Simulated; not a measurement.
# Th4S4O4, a composed functional: a self-consistent calculation at fixed positions

Program: an electronic-structure code (development build), plane waves with its own PAW datasets. The cell is strained, with displaced atoms. It was generated, and needn't be a real material.

## Input

Lengths are in Å, energies in eV and positions fractional. Keys for the starting density, mixing and convergence are left out.

```yaml
crystal:
  lattice:
    - [4.182572, 0.122317, -6.919623]
    - [0.015658, 4.113331, -0.062572]
    - [3.997515, -0.091002, 6.81106]
  atoms:
    - { symbol: Th, position: [0.016185, 0.232804, 0.218651] }
    - { symbol: Th, position: [0.527958, 0.250311, 0.710927] }
    - { symbol: Th, position: [0.462, 0.710726, 0.264755] }
    - { symbol: Th, position: [0.963095, 0.710258, 0.730415] }
    - { symbol: S, position: [0.274067, 0.237259, 0.927577] }
    - { symbol: S, position: [0.790574, 0.223692, 0.424819] }
    - { symbol: S, position: [0.185064, 0.75661, 0.548818] }
    - { symbol: S, position: [0.682875, 0.733154, 0.034651] }
    - { symbol: O, position: [0.371953, 0.259565, 0.37061] }
    - { symbol: O, position: [0.877001, 0.228742, 0.858065] }
    - { symbol: O, position: [0.114849, 0.789095, 0.110374] }
    - { symbol: O, position: [0.609571, 0.778323, 0.618427] }
kpoints:
  mp_grid: { grid: [3, 5, 3], shift: [0.5, 0.0, 0.0] }
magnetization:
  spin_polarized: false
scf:
  occupations: { method: fermi_dirac, width: 0.0495 }
  lower_state_search: "off"
hamiltonian:
  pseudopotentials: { kind: paw }
  xc: { exchange: b88, correlation: pbe }
basis:
  ecutwfc: 420
```

## Result

- Free energy: -59059.2129 eV per cell, -4921.6011 eV per atom (its zero depends on the PAW datasets)
- Energy extrapolated to zero smearing: -59059.2129 eV per cell
- Valence electrons: 96
- k-points at the start of the run: 23
- Spin: not polarised

Electrons near each atom are the smooth valence density's integral over a sphere (radii in Å: Th 1.40, S 1.32, O 0.95). The spheres may overlap, only waves up to 11 Å⁻¹ are summed, and the values aren't ionic charges.

| Atom | Electrons |
|---|---|
| Th 1 | 8.44 |
| Th 2 | 8.51 |
| Th 3 | 8.44 |
| Th 4 | 8.43 |
| S 5 | 5.34 |
| S 6 | 5.40 |
| S 7 | 5.39 |
| S 8 | 5.34 |
| O 9 | 5.71 |
| O 10 | 5.65 |
| O 11 | 5.67 |
| O 12 | 5.72 |

Long-wave Fourier components of the smooth valence density, as its integral over the cell times exp(-iG·r), in electrons:

| h k l | d, Å | Re | Im |
|---|---|---|---|
| 1 0 0 | 7.108 | 0.61 | 0.19 |
| 0 0 1 | 6.944 | -2.34 | 0.81 |
| 1 0 -1 | 6.861 | 20.5 | -1.27 |
| 0 1 0 | 4.112 | 0.88 | -0.50 |
| 1 0 1 | 4.089 | -0.42 | -0.15 |
| 2 0 -1 | 4.038 | -3.11 | -1.52 |
| 1 0 -2 | 3.948 | -0.82 | 0.59 |
| 1 1 0 | 3.594 | 2.11 | -0.41 |
| 1 1 -1 | 3.575 | 9.43 | 0.39 |
| 2 0 0 | 3.554 | 9.54 | -0.43 |
| 0 1 -1 | 3.553 | 0.81 | -0.37 |
| 1 -1 0 | 3.526 | 1.47 | 0.81 |
| 0 1 1 | 3.523 | 0.25 | -0.41 |
| 1 -1 -1 | 3.480 | -5.65 | 3.66 |

This state isn't known to be the ground state.
